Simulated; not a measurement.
# Rb2Au2Se2, a composed functional: a self-consistent calculation at fixed positions

Program: an electronic-structure code (development build), plane waves with its own PAW datasets. The cell is a known structure type with other elements put in, at an estimated volume. It was generated, and needn't be a real material.

## Input

Lengths are in Å, energies in eV and positions fractional. Keys for the starting density, mixing and convergence are left out.

```yaml
crystal:
  lattice:
    - [3.408121, 4.167877, 0.0]
    - [3.408121, -4.167877, 0.0]
    - [0.0, 0.0, -6.772094]
  atoms:
    - { symbol: Rb, position: [0.3753, 0.6247, 0.75] }
    - { symbol: Rb, position: [0.6247, 0.3753, 0.25] }
    - { symbol: Au, position: [0.0, 0.0, 0.0] }
    - { symbol: Au, position: [0.0, 0.0, 0.5] }
    - { symbol: Se, position: [0.8, 0.2, 0.75] }
    - { symbol: Se, position: [0.2, 0.8, 0.25] }
kpoints:
  mp_grid: { grid: [4, 4, 3], shift: [0.5, 0.5, 0.0] }
magnetization:
  spin_polarized: false
scf:
  occupations: { method: cold, width: 0.0143 }
  lower_state_search: "off"
hamiltonian:
  pseudopotentials: { kind: paw }
  xc: { exchange: r2scan, correlation: pbe }
basis:
  ecutwfc: 500
```

## Result

- Free energy: -43838.8278 eV per cell, -7306.4713 eV per atom (its zero depends on the PAW datasets)
- Energy extrapolated to zero smearing: -43838.8278 eV per cell
- Valence electrons: 88
- k-points at the start of the run: 12
- Spin: not polarised

Electrons near each atom are the smooth valence density's integral over a sphere (radii in Å: Rb 1.40, Au 1.40, Se 1.40). The spheres may overlap, only waves up to 11 Å⁻¹ are summed, and the values aren't ionic charges.

| Atom | Electrons |
|---|---|
| Rb 1 | 7.47 |
| Rb 2 | 7.47 |
| Au 3 | 17.97 |
| Au 4 | 17.97 |
| Se 5 | 15.31 |
| Se 6 | 15.31 |

Long-wave Fourier components of the smooth valence density, as its integral over the cell times exp(-iG·r), in electrons:

| h k l | d, Å | Re | Im |
|---|---|---|---|
| 1 0 0 | 5.277 | 31.5 | 0.00 |
| 0 1 0 | 5.277 | 31.5 | 0.00 |
| 1 -1 0 | 4.168 | 8.15 | 0.00 |
| 1 0 1 | 4.162 | -16.6 | 0.00 |
| 1 0 -1 | 4.162 | 16.6 | 0.00 |
| 0 1 1 | 4.162 | 16.6 | 0.00 |
| 0 1 -1 | 4.162 | -16.6 | 0.00 |
| 1 -1 1 | 3.550 | -24.1 | 0.00 |
| 1 -1 -1 | 3.550 | 24.1 | 0.00 |
| 1 1 0 | 3.408 | 58.8 | 0.00 |
| 0 0 2 | 3.386 | -7.41 | 0.00 |
| 0 1 2 | 2.850 | 21.6 | 0.00 |
| 0 1 -2 | 2.850 | 21.6 | 0.00 |
| 1 0 2 | 2.850 | 21.6 | 0.00 |

This state isn't known to be the ground state.
